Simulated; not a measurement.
# V2O4Li2, a composed functional: a self-consistent calculation at fixed positions

Program: an electronic-structure code (development build), plane waves with its own PAW datasets. The cell is a slab in vacuum. It was generated, and needn't be a real material.

## Input

Lengths are in Å, energies in eV and positions fractional. Keys for the starting density, mixing and convergence are left out.

```yaml
crystal:
  lattice:
    - [2.785085, 0.0, 0.0]
    - [-1.579012, -2.49612, 0.0]
    - [0.0, 0.0, 18.847401]
  atoms:
    - { symbol: V, position: [0.536264, 0.442659, 0.027043] }
    - { symbol: V, position: [0.865091, 0.159701, 0.298768] }
    - { symbol: O, position: [0.882529, 0.14325, 0.087613] }
    - { symbol: O, position: [0.187102, 0.786672, 0.358872] }
    - { symbol: O, position: [0.558703, 0.479657, 0.2349] }
    - { symbol: O, position: [0.843795, 0.144214, 0.506195] }
    - { symbol: Li, position: [0.2028, 0.804483, 0.161958] }
    - { symbol: Li, position: [0.534788, 0.46911, 0.434417] }
kpoints:
  mp_grid: { grid: [8, 7, 1], shift: [0.5, 0.5, 0.0] }
magnetization:
  spin_polarized: false
scf:
  occupations: { method: fermi_dirac }
  lower_state_search: "off"
hamiltonian:
  pseudopotentials: { kind: paw }
  xc: { exchange: slater, correlation: lda }
basis:
  ecutwfc: 420
```

## Result

- Free energy: -8346.4033 eV per cell, -1043.3004 eV per atom (its zero depends on the PAW datasets)
- Energy extrapolated to zero smearing: -8346.2845 eV per cell
- Valence electrons: 56
- k-points at the start of the run: 28
- Spin: not polarised

Electrons near each atom are the smooth valence density's integral over a sphere (radii in Å: V 1.40, O 0.95, Li 1.40). The spheres may overlap, only waves up to 11 Å⁻¹ are summed, and the values aren't ionic charges.

| Atom | Electrons |
|---|---|
| V 1 | 12.53 |
| V 2 | 13.12 |
| O 3 | 5.71 |
| O 4 | 5.71 |
| O 5 | 5.70 |
| O 6 | 5.19 |
| Li 7 | 3.27 |
| Li 8 | 3.23 |

Long-wave Fourier components of the smooth valence density, as its integral over the cell times exp(-iG·r), in electrons:

| h k l | d, Å | Re | Im |
|---|---|---|---|
| 0 0 1 | 18.847 | 3.49 | -31.4 |
| 0 0 2 | 9.424 | 3.76 | 1.36 |
| 0 0 3 | 6.282 | 13.1 | -3.41 |
| 0 0 4 | 4.712 | 12.3 | -17.6 |
| 0 0 5 | 3.769 | -7.08 | -8.11 |
| 0 0 6 | 3.141 | 5.68 | -4.08 |
| 0 0 7 | 2.692 | -1.30 | -5.85 |
| 1 -1 0 | 2.508 | 2.91 | 4.57 |
| 0 1 0 | 2.496 | -2.09 | -9.94 |
| 1 -1 1 | 2.486 | 10.5 | -4.30 |
| 1 -1 -1 | 2.486 | 4.44 | -5.38 |
| 0 1 1 | 2.474 | -10.9 | -1.87 |
| 0 1 -1 | 2.474 | -2.96 | -1.17 |
| 1 -1 2 | 2.423 | 4.56 | -5.84 |

This state isn't known to be the ground state.
